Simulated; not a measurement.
# Mn2S4K3, r2SCAN: a self-consistent calculation at fixed positions

Program: an electronic-structure code (development build), plane waves with its own PAW datasets. The cell is a crystal's, with a point defect. It was generated, and needn't be a real material.

## Input

Lengths are in Å, energies in eV and positions fractional. Keys for the starting density, mixing and convergence are left out.

```yaml
crystal:
  lattice:
    - [0.020144, 0.092088, 6.305078]
    - [6.962053, -0.082341, 0.022599]
    - [3.395906, 6.361993, -3.047079]
  atoms:
    - { symbol: Mn, position: [0.249516, 0.046319, 0.982259] }
    - { symbol: Mn, position: [0.762879, 0.982506, 0.014228] }
    - { symbol: S, position: [0.888244, 0.272356, 0.797261] }
    - { symbol: S, position: [0.116578, 0.684321, 0.22051] }
    - { symbol: S, position: [0.609339, 0.105699, 0.216382] }
    - { symbol: S, position: [0.390098, 0.889669, 0.784332] }
    - { symbol: K, position: [0.835284, 0.796327, 0.723619] }
    - { symbol: K, position: [0.375351, 0.514096, 0.693293] }
    - { symbol: K, position: [0.68721, 0.483816, 0.337827] }
kpoints:
  mp_grid: { grid: [3, 3, 3], shift: [0.0, 0.5, 0.5] }
magnetization:
  spin_polarized: false
scf:
  occupations: { method: fermi_dirac }
  lower_state_search: "off"
hamiltonian:
  pseudopotentials: { kind: paw }
  xc: r2scan
basis:
  ecutwfc: 500
```

## Result

- Free energy: -16061.6052 eV per cell, -1784.6228 eV per atom (its zero depends on the PAW datasets)
- Energy extrapolated to zero smearing: -16061.4422 eV per cell
- Valence electrons: 81
- k-points at the start of the run: 14
- Spin: not polarised

Electrons near each atom are the smooth valence density's integral over a sphere (radii in Å: Mn 1.40, S 1.32, K 1.40). The spheres may overlap, only waves up to 11 Å⁻¹ are summed, and the values aren't ionic charges.

| Atom | Electrons |
|---|---|
| Mn 1 | 14.07 |
| Mn 2 | 14.08 |
| S 3 | 5.34 |
| S 4 | 5.18 |
| S 5 | 5.19 |
| S 6 | 5.19 |
| K 7 | 7.83 |
| K 8 | 7.84 |
| K 9 | 7.83 |

Long-wave Fourier components of the smooth valence density, as its integral over the cell times exp(-iG·r), in electrons:

| h k l | d, Å | Re | Im |
|---|---|---|---|
| 0 0 1 | 6.446 | 23.9 | 8.16 |
| 0 1 0 | 6.186 | 18.8 | 4.44 |
| 0 1 1 | 6.065 | 28.6 | -0.89 |
| 1 0 0 | 5.729 | -3.33 | 7.56 |
| 1 0 -1 | 5.598 | -2.90 | -3.44 |
| 1 1 0 | 4.688 | 1.84 | 4.24 |
| 1 -1 -1 | 4.656 | 9.57 | -7.04 |
| 1 -1 0 | 3.843 | 3.44 | -1.30 |
| 1 1 1 | 3.802 | -2.31 | -0.64 |
| 1 1 -1 | 3.781 | -8.76 | 2.54 |
| 1 -1 -2 | 3.709 | -2.09 | 2.98 |
| 0 1 -1 | 3.696 | 31.6 | -5.49 |
| 0 1 2 | 3.619 | 28.7 | -8.77 |
| 1 0 1 | 3.600 | 8.73 | -1.11 |

This state isn't known to be the ground state.
